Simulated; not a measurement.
# AuSn3, PBE: a self-consistent calculation at fixed positions

Program: an electronic-structure code (development build), plane waves with its own PAW datasets. The cell is a known structure type with other elements put in, then strained and with its atoms displaced. It was generated, and needn't be a real material.

## Input

Lengths are in Å, energies in eV and positions fractional. Keys for the starting density, mixing and convergence are left out.

```yaml
crystal:
  lattice:
    - [4.629574, 0.045389, 0.023734]
    - [0.045389, 4.626129, -0.027766]
    - [0.023734, -0.027766, 4.581696]
  atoms:
    - { symbol: Au, position: [0.031341, 0.93303, 0.045926] }
    - { symbol: Sn, position: [0.005626, 0.498725, 0.44782] }
    - { symbol: Sn, position: [0.511686, 0.988815, 0.552937] }
    - { symbol: Sn, position: [0.475055, 0.553715, 0.99626] }
kpoints:
  mp_grid: { grid: [4, 4, 4], shift: [0.5, 0.0, 0.0] }
magnetization:
  spin_polarized: false
scf:
  occupations: { method: fermi_dirac }
  lower_state_search: "off"
hamiltonian:
  pseudopotentials: { kind: paw }
  xc: pbe
basis:
  ecutwfc: 420
```

## Result

- Free energy: -31221.4560 eV per cell, -7805.3640 eV per atom (its zero depends on the PAW datasets)
- Energy extrapolated to zero smearing: -31221.4265 eV per cell
- Valence electrons: 61
- k-points at the start of the run: 32
- Spin: not polarised

Electrons near each atom are the smooth valence density's integral over a sphere (radii in Å: Au 1.40, Sn 1.40). The spheres may overlap, only waves up to 11 Å⁻¹ are summed, and the values aren't ionic charges.

| Atom | Electrons |
|---|---|
| Au 1 | 17.84 |
| Sn 2 | 12.17 |
| Sn 3 | 12.17 |
| Sn 4 | 12.26 |

Long-wave Fourier components of the smooth valence density, as its integral over the cell times exp(-iG·r), in electrons:

| h k l | d, Å | Re | Im |
|---|---|---|---|
| 1 0 0 | 4.629 | 4.37 | -4.27 |
| 0 1 0 | 4.625 | 3.79 | 10.5 |
| 0 0 1 | 4.581 | 5.07 | -4.03 |
| 1 1 0 | 3.304 | 3.47 | 1.51 |
| 0 1 -1 | 3.275 | 1.65 | 5.18 |
| 1 0 1 | 3.273 | 2.21 | -13.4 |
| 1 -1 0 | 3.240 | 0.62 | -1.57 |
| 1 0 -1 | 3.239 | 4.15 | 5.26 |
| 0 1 1 | 3.235 | 3.95 | 9.40 |
| 1 1 -1 | 2.682 | 30.0 | 3.52 |
| 1 1 1 | 2.679 | 31.6 | -2.06 |
| 1 -1 1 | 2.665 | 26.1 | -5.97 |
| 1 -1 -1 | 2.626 | 29.8 | -1.37 |
| 2 0 0 | 2.314 | 26.5 | -2.82 |

This state isn't known to be the ground state.
